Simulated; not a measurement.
# Zn2SrSb2, a composed functional: a self-consistent calculation at fixed positions

Program: an electronic-structure code (development build), plane waves with its own PAW datasets. The cell is strained, with displaced atoms. It was generated, and needn't be a real material.

## Input

Lengths are in Å, energies in eV and positions fractional. Keys for the starting density, mixing and convergence are left out.

```yaml
crystal:
  lattice:
    - [2.209494, 3.835865, 0.150553]
    - [-2.249163, 3.858768, 0.149432]
    - [0.001922, 0.296974, 7.840221]
  atoms:
    - { symbol: Zn, position: [0.349634, 0.342406, 0.648978] }
    - { symbol: Zn, position: [0.698213, 0.683218, 0.370443] }
    - { symbol: Sr, position: [0.992772, 0.954639, 0.991303] }
    - { symbol: Sb, position: [0.346371, 0.324157, 0.267153] }
    - { symbol: Sb, position: [0.688201, 0.654485, 0.726757] }
kpoints:
  mp_grid: { grid: [5, 5, 3], shift: [0.0, 0.5, 0.0] }
magnetization:
  spin_polarized: false
scf:
  occupations: { method: fermi_dirac }
  lower_state_search: "off"
hamiltonian:
  pseudopotentials: { kind: paw }
  xc: { exchange: { rpbe: 0.45, rpw86: 0.55 }, correlation: lda }
basis:
  ecutwfc: 420
```

## Result

- Free energy: -23503.4452 eV per cell, -4700.6890 eV per atom (its zero depends on the PAW datasets)
- Energy extrapolated to zero smearing: -23503.4434 eV per cell
- Valence electrons: 64
- k-points at the start of the run: 38
- Spin: not polarised

Electrons near each atom are the smooth valence density's integral over a sphere (radii in Å: Zn 1.40, Sr 1.40, Sb 1.40). The spheres may overlap, only waves up to 11 Å⁻¹ are summed, and the values aren't ionic charges.

| Atom | Electrons |
|---|---|
| Zn 1 | 11.25 |
| Zn 2 | 11.25 |
| Sr 3 | 8.07 |
| Sb 4 | 13.34 |
| Sb 5 | 13.39 |

Long-wave Fourier components of the smooth valence density, as its integral over the cell times exp(-iG·r), in electrons:

| h k l | d, Å | Re | Im |
|---|---|---|---|
| 0 0 1 | 7.823 | -9.29 | 1.23 |
| 0 0 2 | 3.911 | -18.4 | 0.30 |
| 0 1 0 | 3.873 | -14.4 | 1.67 |
| 1 1 0 | 3.839 | -15.8 | 4.82 |
| 1 0 0 | 3.838 | -12.9 | 2.68 |
| 1 1 1 | 3.556 | 18.9 | 3.12 |
| 0 1 1 | 3.524 | 6.91 | -2.08 |
| 1 0 1 | 3.501 | 6.44 | -1.72 |
| 0 1 -1 | 3.420 | 16.7 | 2.21 |
| 1 0 -1 | 3.393 | 16.5 | -1.77 |
| 1 1 -1 | 3.346 | 7.21 | -0.62 |
| 1 1 2 | 2.851 | 23.0 | -3.36 |
| 0 1 2 | 2.805 | 3.39 | 5.46 |
| 1 0 2 | 2.795 | 3.21 | 3.32 |

This state isn't known to be the ground state.
